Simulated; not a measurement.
# Sr4Cu6S4O4, PBE +U: a self-consistent calculation at fixed positions

Program: an electronic-structure code (development build), plane waves with its own PAW datasets. The cell matches entry 1521705 of the Crystallography Open Database, at 0.985 times its volume per atom.

## Input

Lengths are in Å, energies in eV and positions fractional. Keys for the starting density, mixing and convergence are left out.

```yaml
crystal:
  lattice:
    - [0.0, 3.90209459, 0.0]
    - [1.95104729, -1.95104729, 9.06714367]
    - [-3.90209459, 0.0, 18.13428735]
  atoms:
    - { symbol: Sr, position: [0.29605, 0.5921, 0.29605] }
    - { symbol: Sr, position: [0.79605, 0.5921, 0.79605] }
    - { symbol: Sr, position: [0.20395, 0.4079, 0.20395] }
    - { symbol: Sr, position: [0.70395, 0.4079, 0.70395] }
    - { symbol: Cu, position: [0.0, 0.0, 0.0], spin: -1.0 }
    - { symbol: Cu, position: [0.5, 0.0, 0.5], spin: -1.0 }
    - { symbol: S, position: [0.0855, 0.171, 0.0855] }
    - { symbol: S, position: [0.5855, 0.171, 0.5855] }
    - { symbol: S, position: [0.4145, 0.829, 0.4145] }
    - { symbol: S, position: [0.9145, 0.829, 0.9145] }
    - { symbol: Cu, position: [0.375, 0.75, 0.875], spin: 1.0 }
    - { symbol: Cu, position: [0.875, 0.75, 0.375], spin: 1.0 }
    - { symbol: Cu, position: [0.125, 0.25, 0.625], spin: -1.0 }
    - { symbol: Cu, position: [0.625, 0.25, 0.125], spin: -1.0 }
    - { symbol: O, position: [0.25, 0.5, 0.75] }
    - { symbol: O, position: [0.75, 0.5, 0.25] }
    - { symbol: O, position: [0.0, 0.0, 0.5] }
    - { symbol: O, position: [0.5, 0.0, 0.0] }
kpoints:
  mp_grid: { grid: [5, 5, 3], shift: [0.0, 0.0, 0.5] }
magnetization:
  spin_polarized: true
scf:
  occupations: { method: fermi_dirac, width: 0.0159 }
hamiltonian:
  pseudopotentials: { kind: paw }
  xc: pbe
  hubbard:
    projectors: all-electron-ortho-atomic
    sites: [{ species: Cu, l: d, u_eff: 4.61 }]
basis:
  ecutwfc: 420
```

## Result

- Free energy: -59816.6006 eV per cell, -3323.1445 eV per atom (its zero depends on the PAW datasets)
- Energy extrapolated to zero smearing: -59816.5991 eV per cell
- Valence electrons: 202
- k-points at the start of the run: 38 (the crystal's symmetry wasn't imposed)
- Spin: collinear

Electrons near each atom are the smooth valence density's integral over a sphere (radii in Å: Sr 1.40, Cu 1.40, S 1.32, O 0.95). The spheres may overlap, only waves up to 11 Å⁻¹ are summed, and the values aren't ionic charges. The spin moments are the program's own, from other spheres that don't overlap.

| Atom | Electrons | Spin moment, μB |
|---|---|---|
| Sr 1 | 8.11 | 0.00 |
| Sr 2 | 8.11 | 0.00 |
| Sr 3 | 8.11 | 0.00 |
| Sr 4 | 8.11 | 0.00 |
| Cu 5 | 19.15 | 0.23 |
| Cu 6 | 19.15 | -0.23 |
| S 7 | 5.46 | 0.00 |
| S 8 | 5.46 | 0.00 |
| S 9 | 5.46 | 0.00 |
| S 10 | 5.46 | 0.00 |
| Cu 11 | 18.65 | 0.00 |
| Cu 12 | 18.65 | 0.00 |
| Cu 13 | 18.65 | 0.00 |
| Cu 14 | 18.65 | 0.00 |
| O 15 | 5.68 | 0.00 |
| O 16 | 5.68 | 0.00 |
| O 17 | 5.68 | -0.05 |
| O 18 | 5.68 | 0.05 |

Long-wave Fourier components of the smooth valence density, as its integral over the cell times exp(-iG·r), in electrons:

| h k l | d, Å | Re | Im |
|---|---|---|---|
| 0 1 2 | 9.067 | -11.0 | 0.00 |
| 0 2 4 | 4.534 | 96.6 | 0.00 |
| 1 0 1 | 3.815 | 18.8 | 0.00 |
| 1 -1 -1 | 3.815 | 18.8 | 0.00 |
| 0 0 2 | 3.815 | 18.8 | 0.00 |
| 0 1 0 | 3.815 | 18.8 | 0.00 |
| 1 1 3 | 3.278 | 21.2 | 0.00 |
| 1 -2 -3 | 3.278 | 21.2 | 0.00 |
| 0 1 4 | 3.278 | 21.2 | 0.00 |
| 0 2 2 | 3.278 | 21.2 | 0.00 |
| 0 3 6 | 3.022 | -18.5 | 0.00 |
| 1 0 -1 | 2.759 | -19.6 | 0.00 |
| 1 -1 1 | 2.759 | -19.6 | 0.00 |
| 0 2 6 | 2.657 | 47.6 | 0.00 |

This state isn't known to be the ground state.
